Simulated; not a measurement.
# Sm2Rh4, PBE +U with spin-orbit coupling: a self-consistent calculation at fixed positions

Program: an electronic-structure code (development build), plane waves with its own PAW datasets. The cell matches entry 1522390 of the Crystallography Open Database, at 1.017 times its volume per atom.

## Input

Lengths are in Å, energies in eV and positions fractional. Keys for the starting density, mixing and convergence are left out.

```yaml
crystal:
  lattice:
    - [0.0, 3.773537, 3.773537]
    - [3.773537, 0.0, 3.773537]
    - [3.773537, 3.773537, 0.0]
  atoms:
    - { symbol: Sm, position: [0.0, 0.0, 0.0] }
    - { symbol: Sm, position: [0.25, 0.25, 0.25] }
    - { symbol: Rh, position: [0.625, 0.625, 0.625] }
    - { symbol: Rh, position: [0.125, 0.625, 0.625] }
    - { symbol: Rh, position: [0.625, 0.625, 0.125] }
    - { symbol: Rh, position: [0.625, 0.125, 0.625] }
kpoints:
  mp_grid: { grid: [4, 4, 4], shift: [0.0, 0.0, 0.0] }
magnetization:
  noncollinear: true
  spin_orbit: true
scf:
  occupations: { method: fermi_dirac, width: 0.1314 }
hamiltonian:
  pseudopotentials: { kind: paw_fr }
  xc: pbe
  hubbard:
    projectors: all-electron-ortho-atomic
    sites: [{ species: Sm, l: f, u_eff: 1.53 }]
basis:
  ecutwfc: 420
```

## Result

- Free energy: -42120.1323 eV per cell, -7020.0221 eV per atom (its zero depends on the PAW datasets)
- Energy extrapolated to zero smearing: -42119.7734 eV per cell
- Valence electrons: 100
- k-points at the start of the run: 8
- Spin: spinor wavefunctions, with every site's spin moment under 0.01 μB

Electrons near each atom are the smooth valence density's integral over a sphere (radii in Å: Sm 1.40, Rh 1.40). The spheres may overlap, only waves up to 11 Å⁻¹ are summed, and the values aren't ionic charges.

| Atom | Electrons |
|---|---|
| Sm 1 | 13.82 |
| Sm 2 | 13.82 |
| Rh 3 | 16.37 |
| Rh 4 | 16.37 |
| Rh 5 | 16.37 |
| Rh 6 | 16.37 |

Eigenvalues of the Hubbard occupation matrices (spin and orbital together):

- Sm 1 4f: 0.02 0.02 0.02 0.02 0.02 0.02 0.02 0.02 0.86 0.86 0.86 0.86 0.93 0.93
- Sm 2 4f: 0.02 0.02 0.02 0.02 0.02 0.02 0.02 0.02 0.86 0.86 0.86 0.86 0.93 0.93

Long-wave Fourier components of the smooth valence density, as its integral over the cell times exp(-iG·r), in electrons:

| h k l | d, Å | Re | Im |
|---|---|---|---|
| 0 1 0 | 4.357 | -7.58 | 7.58 |
| 1 0 0 | 4.357 | -7.58 | 7.58 |
| 1 1 1 | 4.357 | -7.58 | -7.58 |
| 0 0 1 | 4.357 | -7.58 | 7.58 |
| 1 1 2 | 2.668 | 15.2 | 0.00 |
| 1 2 1 | 2.668 | 15.2 | 0.00 |
| 1 -1 0 | 2.668 | 15.2 | 0.00 |
| 2 1 1 | 2.668 | 15.2 | 0.00 |
| 0 1 -1 | 2.668 | 15.2 | 0.00 |
| 1 0 -1 | 2.668 | 15.2 | 0.00 |
| 0 2 1 | 2.276 | 17.6 | 17.6 |
| 1 2 2 | 2.276 | 17.6 | -17.6 |
| 2 0 1 | 2.276 | 17.6 | 17.6 |
| 2 1 2 | 2.276 | 17.6 | -17.6 |

A later search on this cell and these settings reached a state 1220 meV per atom lower, so the state above isn't the ground state. An open f shell has many self-consistent states, and a run often ends in a higher one.
